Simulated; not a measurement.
# F6Hg2Ag2, r2SCAN with spin-orbit coupling: a self-consistent calculation at fixed positions

Program: an electronic-structure code (development build), plane waves with its own PAW datasets. The cell is a known structure type with other elements put in, at an estimated volume. It was generated, and needn't be a real material.

## Input

Lengths are in Å, energies in eV and positions fractional. Keys for the starting density, mixing and convergence are left out.

```yaml
crystal:
  lattice:
    - [5.716392, 0.0, 0.0]
    - [-2.858196, 4.950541, 0.0]
    - [0.0, -3.300358, 5.444476]
  atoms:
    - { symbol: F, position: [0.5375, 0.479, 0.7815] }
    - { symbol: F, position: [0.3025, 0.84, 0.7815] }
    - { symbol: F, position: [0.9415, 0.244, 0.7815] }
    - { symbol: F, position: [0.4625, 0.521, 0.2185] }
    - { symbol: F, position: [0.6975, 0.16, 0.2185] }
    - { symbol: F, position: [0.0585, 0.756, 0.2185] }
    - { symbol: Hg, position: [0.3404, 0.6808, 0.0212] }
    - { symbol: Hg, position: [0.6596, 0.3192, 0.9788] }
    - { symbol: Ag, position: [0.1312, 0.2624, 0.3936] }
    - { symbol: Ag, position: [0.8688, 0.7376, 0.6064] }
kpoints:
  mp_grid: { grid: [4, 4, 4], shift: [0.0, 0.0, 0.5] }
magnetization:
  noncollinear: true
  spin_orbit: true
scf:
  occupations: { method: fermi_dirac }
hamiltonian:
  pseudopotentials: { kind: paw_fr }
  xc: r2scan
total_charge: 1
basis:
  ecutwfc: 500
```

## Result

- Free energy: -47658.4644 eV per cell, -4765.8464 eV per atom (its zero depends on the PAW datasets)
- Energy extrapolated to zero smearing: -47658.3486 eV per cell
- Valence electrons: 119
- k-points at the start of the run: 64 (the crystal's symmetry wasn't imposed)
- Spin: spinor wavefunctions, with every site's spin moment under 0.01 μB

Electrons near each atom are the smooth valence density's integral over a sphere (radii in Å: F 0.96, Hg 1.40, Ag 1.40). The spheres may overlap, only waves up to 11 Å⁻¹ are summed, and the values aren't ionic charges.

| Atom | Electrons |
|---|---|
| F 1 | 6.70 |
| F 2 | 6.70 |
| F 3 | 6.70 |
| F 4 | 6.70 |
| F 5 | 6.70 |
| F 6 | 6.70 |
| Hg 7 | 18.63 |
| Hg 8 | 18.63 |
| Ag 9 | 17.65 |
| Ag 10 | 17.65 |

Long-wave Fourier components of the smooth valence density, as its integral over the cell times exp(-iG·r), in electrons:

| h k l | d, Å | Re | Im |
|---|---|---|---|
| 0 0 1 | 5.444 | 15.3 | 0.00 |
| 1 0 0 | 4.738 | -0.55 | 0.00 |
| 1 -1 0 | 4.738 | -0.55 | 0.00 |
| 0 1 -1 | 4.738 | -0.55 | 0.00 |
| 0 1 0 | 4.234 | -20.5 | 0.00 |
| 1 0 -1 | 4.234 | -20.5 | 0.00 |
| 1 -1 1 | 4.234 | -20.5 | 0.00 |
| 1 0 1 | 3.150 | -39.4 | 0.00 |
| 1 -1 -1 | 3.150 | -39.4 | 0.00 |
| 0 1 -2 | 3.150 | -39.4 | 0.00 |
| 1 1 -1 | 2.858 | 33.8 | 0.00 |
| 1 -2 1 | 2.858 | 33.8 | 0.00 |
| 2 -1 0 | 2.858 | 33.8 | 0.00 |
| 0 1 1 | 2.727 | -17.9 | 0.00 |

This state isn't known to be the ground state.
